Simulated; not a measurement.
# Ru4Te6Bi4, r2SCAN: a self-consistent calculation at fixed positions

Program: an electronic-structure code (development build), plane waves with its own PAW datasets. The cell is a known structure type with other elements put in, then strained and with its atoms displaced. It was generated, and needn't be a real material.

## Input

Lengths are in Å, energies in eV and positions fractional. Keys for the starting density, mixing and convergence are left out.

```yaml
crystal:
  lattice:
    - [6.266626, 4.568623, -0.061628]
    - [6.26059, -4.560349, -0.069934]
    - [-0.004223, -4.570518, -6.530864]
  atoms:
    - { symbol: Ru, position: [0.499396, 0.750802, 0.20858] }
    - { symbol: Ru, position: [0.090204, 0.673652, 0.845704] }
    - { symbol: Ru, position: [0.486481, 0.271601, 0.802372] }
    - { symbol: Ru, position: [0.913879, 0.3407, 0.167938] }
    - { symbol: Te, position: [0.012727, 0.000613, 0.457729] }
    - { symbol: Te, position: [0.522739, 0.468512, 0.523202] }
    - { symbol: Bi, position: [0.533119, 0.197885, 0.286174] }
    - { symbol: Bi, position: [0.492002, 0.786207, 0.704601] }
    - { symbol: Te, position: [0.25156, 0.024152, 0.210114] }
    - { symbol: Te, position: [0.756255, 0.007579, 0.747754] }
    - { symbol: Bi, position: [0.913444, 0.28819, 0.710855] }
    - { symbol: Bi, position: [0.030772, 0.764852, 0.234158] }
    - { symbol: Te, position: [0.790294, 0.676071, 0.498388] }
    - { symbol: Te, position: [0.239614, 0.276221, 0.515101] }
kpoints:
  mp_grid: { grid: [3, 3, 3], shift: [0.5, 0.0, 0.5] }
magnetization:
  spin_polarized: false
scf:
  occupations: { method: cold, width: 0.0618 }
  lower_state_search: "off"
hamiltonian:
  pseudopotentials: { kind: paw }
  xc: r2scan
basis:
  ecutwfc: 500
```

## Result

- Free energy: -115158.0360 eV per cell, -8225.5740 eV per atom (its zero depends on the PAW datasets)
- Energy extrapolated to zero smearing: -115158.0349 eV per cell
- Valence electrons: 220
- k-points at the start of the run: 14
- Spin: not polarised

Electrons near each atom are the smooth valence density's integral over a sphere (radii in Å: Ru 1.40, Te 1.40, Bi 1.40). The spheres may overlap, only waves up to 11 Å⁻¹ are summed, and the values aren't ionic charges.

| Atom | Electrons |
|---|---|
| Ru 1 | 15.36 |
| Ru 2 | 14.76 |
| Ru 3 | 15.24 |
| Ru 4 | 14.92 |
| Te 5 | 14.21 |
| Te 6 | 14.56 |
| Bi 7 | 12.77 |
| Bi 8 | 12.75 |
| Te 9 | 14.31 |
| Te 10 | 14.28 |
| Bi 11 | 13.14 |
| Bi 12 | 12.76 |
| Te 13 | 14.45 |
| Te 14 | 14.25 |

Long-wave Fourier components of the smooth valence density, as its integral over the cell times exp(-iG·r), in electrons:

| h k l | d, Å | Re | Im |
|---|---|---|---|
| 0 0 1 | 6.526 | -36.9 | -1.45 |
| 0 1 1 | 6.441 | 10.4 | -3.88 |
| 1 0 0 | 6.439 | -1.08 | 4.97 |
| 1 0 -1 | 6.413 | 23.8 | -0.32 |
| 0 1 0 | 6.399 | 8.50 | -5.41 |
| 1 1 0 | 6.264 | 4.36 | -1.70 |
| 1 -1 -1 | 4.564 | -23.6 | 4.26 |
| 1 1 1 | 4.543 | -28.0 | 6.32 |
| 1 1 -1 | 4.496 | 29.5 | 2.50 |
| 0 1 2 | 3.760 | -27.9 | 2.51 |
| 1 0 1 | 3.756 | -10.1 | -11.6 |
| 1 -1 -2 | 3.744 | 30.4 | -13.0 |
| 1 0 -2 | 3.741 | 6.95 | -7.99 |
| 1 -1 0 | 3.737 | 9.03 | -11.3 |

This state isn't known to be the ground state.
